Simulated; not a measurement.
# GeF4, HSE06: a self-consistent calculation at fixed positions

Program: an electronic-structure code (development build), plane waves with its own PAW datasets. The system is an isolated atom, molecule or cluster in a periodic box.

## Input

Lengths are in Å, energies in eV and positions fractional. Keys for the starting density, mixing and convergence are left out.

```yaml
crystal:
  lattice:
    - [11.616541, 0.0, 0.0]
    - [0.0, 11.616541, 0.0]
    - [0.0, 0.0, 11.616541]
  atoms:
    - { symbol: Ge, position: [0.5, 0.5, 0.5] }
    - { symbol: F, position: [0.639166284, 0.5, 0.5] }
    - { symbol: F, position: [0.5, 0.639166284, 0.5] }
    - { symbol: F, position: [0.360833716, 0.5, 0.5] }
    - { symbol: F, position: [0.5, 0.360833716, 0.5] }
kpoints:
  mp_grid: { grid: [1, 1, 1], shift: [0, 0, 0] }
magnetization:
  spin_polarized: false
scf:
  occupations: { method: fermi_dirac }
hamiltonian:
  pseudopotentials: { kind: paw }
  xc: hse06
basis:
  ecutwfc: 420
```

## Result

- Free energy: -7526.3216 eV per cell, -1505.2643 eV per atom (its zero depends on the PAW datasets)
- Valence electrons: 42
- k-points at the start of the run: 1
- Spin: not polarised

Electrons near each atom are the smooth valence density's integral over a sphere (radii in Å: Ge 1.40, F 0.96). The spheres may overlap, only waves up to 11 Å⁻¹ are summed, and the values aren't ionic charges.

| Atom | Electrons |
|---|---|
| Ge 1 | 17.10 |
| F 2 | 6.87 |
| F 3 | 6.87 |
| F 4 | 6.87 |
| F 5 | 6.87 |

Long-wave Fourier components of the smooth valence density, as its integral over the cell times exp(-iG·r), in electrons:

| h k l | d, Å | Re | Im |
|---|---|---|---|
| 0 0 1 | 11.617 | -41.1 | 0.00 |
| 0 1 0 | 11.617 | -35.9 | 0.00 |
| 1 0 0 | 11.617 | -35.9 | 0.00 |
| 0 1 1 | 8.214 | 35.2 | 0.00 |
| 0 1 -1 | 8.214 | 35.2 | 0.00 |
| 1 0 1 | 8.214 | 35.2 | 0.00 |
| 1 0 -1 | 8.214 | 35.2 | 0.00 |
| 1 1 0 | 8.214 | 30.1 | 0.00 |
| 1 -1 0 | 8.214 | 30.1 | 0.00 |
| 1 1 1 | 6.707 | -29.5 | 0.00 |
| 1 1 -1 | 6.707 | -29.5 | 0.00 |
| 1 -1 1 | 6.707 | -29.5 | 0.00 |
| 1 -1 -1 | 6.707 | -29.5 | 0.00 |
| 0 0 2 | 5.808 | 38.7 | 0.00 |

This state isn't known to be the ground state.
